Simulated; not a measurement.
# ScH2, a composed functional: a self-consistent calculation at fixed positions

Program: an electronic-structure code (development build), plane waves with its own PAW datasets. The cell matches entry 9009038 of the Crystallography Open Database, at 1.022 times its volume per atom.

## Input

Lengths are in Å, energies in eV and positions fractional. Keys for the starting density, mixing and convergence are left out.

```yaml
crystal:
  lattice:
    - [0.0, 2.408561, 2.408561]
    - [2.408561, 0.0, 2.408561]
    - [2.408561, 2.408561, 0.0]
  atoms:
    - { symbol: Sc, position: [0.0, 0.0, 0.0] }
    - { symbol: H, position: [0.25, 0.25, 0.25] }
    - { symbol: H, position: [0.75, 0.75, 0.75] }
kpoints:
  mp_grid: { grid: [6, 6, 6], shift: [0.0, 0.0, 0.0] }
magnetization:
  spin_polarized: false
scf:
  occupations: { method: fermi_dirac }
  lower_state_search: "off"
hamiltonian:
  pseudopotentials: { kind: paw }
  xc: { exchange: { rpw86: 0.55, slater: 0.45 }, correlation: pbe }
basis:
  ecutwfc: 420
```

## Result

- Free energy: -2149.1944 eV per cell, -716.3981 eV per atom (its zero depends on the PAW datasets)
- Energy extrapolated to zero smearing: -2149.1822 eV per cell
- Valence electrons: 13
- k-points at the start of the run: 16
- Spin: not polarised

Electrons near each atom are the smooth valence density's integral over a sphere (radii in Å: Sc 1.40, H 0.66). The spheres may overlap, only waves up to 11 Å⁻¹ are summed, and the values aren't ionic charges.

| Atom | Electrons |
|---|---|
| Sc 1 | 9.65 |
| H 2 | 0.68 |
| H 3 | 0.68 |

Long-wave Fourier components of the smooth valence density, as its integral over the cell times exp(-iG·r), in electrons:

| h k l | d, Å | Re | Im |
|---|---|---|---|
| 0 0 1 | 2.781 | 5.87 | 0.00 |
| 0 1 0 | 2.781 | 5.87 | 0.00 |
| 1 0 0 | 2.781 | 5.87 | 0.00 |
| 1 1 1 | 2.781 | 5.87 | 0.00 |
| 0 1 1 | 2.409 | 3.95 | 0.00 |
| 1 0 1 | 2.409 | 3.95 | 0.00 |
| 1 1 0 | 2.409 | 3.95 | 0.00 |
| 0 1 -1 | 1.703 | 3.86 | 0.00 |
| 1 0 -1 | 1.703 | 3.86 | 0.00 |
| 1 1 2 | 1.703 | 3.86 | 0.00 |
| 1 2 1 | 1.703 | 3.86 | 0.00 |
| 1 -1 0 | 1.703 | 3.86 | 0.00 |
| 2 1 1 | 1.703 | 3.86 | 0.00 |
| 0 1 2 | 1.452 | 2.20 | 0.00 |

This state isn't known to be the ground state.
